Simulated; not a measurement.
# CeSn2Ni2, PBE: a self-consistent calculation at fixed positions

Program: an electronic-structure code (development build), plane waves with its own PAW datasets. The cell matches entry 1525303 of the Crystallography Open Database, at 1.044 times its volume per atom.

## Input

Lengths are in Å, energies in eV and positions fractional. Keys for the starting density, mixing and convergence are left out.

```yaml
crystal:
  lattice:
    - [-2.25011851, 2.25011851, 5.14341787]
    - [2.25011851, -2.25011851, 5.14341787]
    - [2.25011851, 2.25011851, -5.14341787]
  atoms:
    - { symbol: Ce, position: [0.0, 0.0, 0.0] }
    - { symbol: Sn, position: [0.371, 0.371, 0.0] }
    - { symbol: Sn, position: [0.629, 0.629, 0.0] }
    - { symbol: Ni, position: [0.75, 0.25, 0.5] }
    - { symbol: Ni, position: [0.25, 0.75, 0.5] }
kpoints:
  mp_grid: { grid: [5, 5, 6], shift: [0.0, 0.0, 0.0] }
magnetization:
  spin_polarized: true
scf:
  occupations: { method: gaussian, width: 0.0873 }
hamiltonian:
  pseudopotentials: { kind: paw }
  xc: pbe
basis:
  ecutwfc: 420
```

## Result

- Free energy: -30305.4575 eV per cell, -6061.0915 eV per atom (its zero depends on the PAW datasets)
- Energy extrapolated to zero smearing: -30305.4435 eV per cell
- Valence electrons: 76
- k-points at the start of the run: 48
- Spin: collinear
- Total spin moment of the cell: about 0.8 μB

Electrons near each atom are the smooth valence density's integral over a sphere (radii in Å: Ce 1.40, Sn 1.40, Ni 1.38). The spheres may overlap, only waves up to 11 Å⁻¹ are summed, and the values aren't ionic charges. The spin moments are the program's own, from other spheres that don't overlap.

| Atom | Electrons | Spin moment, μB |
|---|---|---|
| Ce 1 | 9.18 | 0.81 |
| Sn 2 | 12.53 | 0.00 |
| Sn 3 | 12.53 | 0.00 |
| Ni 4 | 17.60 | -0.04 |
| Ni 5 | 17.60 | -0.04 |

Long-wave Fourier components of the smooth valence density, as the integral over the cell of the density times exp(-iG·r), in electrons:

| h k l | d, Å | Re | Im |
|---|---|---|---|
| 1 1 -1 | 5.143 | -25.3 | 0.00 |
| 0 1 0 | 4.123 | -7.18 | 0.00 |
| 0 1 -1 | 4.123 | -7.18 | 0.00 |
| 1 0 0 | 4.123 | -7.18 | 0.00 |
| 1 0 -1 | 4.123 | -7.18 | 0.00 |
| 0 0 1 | 3.182 | -5.98 | 0.00 |
| 1 -1 0 | 3.182 | -5.98 | 0.00 |
| 1 2 -2 | 2.727 | 15.1 | 0.00 |
| 1 2 -1 | 2.727 | 15.1 | 0.00 |
| 2 1 -2 | 2.727 | 15.1 | 0.00 |
| 2 1 -1 | 2.727 | 15.1 | 0.00 |
| 0 2 -1 | 2.706 | 28.8 | 0.00 |
| 1 1 0 | 2.706 | 28.8 | 0.00 |
| 1 1 -2 | 2.706 | 28.8 | 0.00 |

This state isn't known to be the ground state. An open f shell has many self-consistent states, and a run often ends in a higher one.
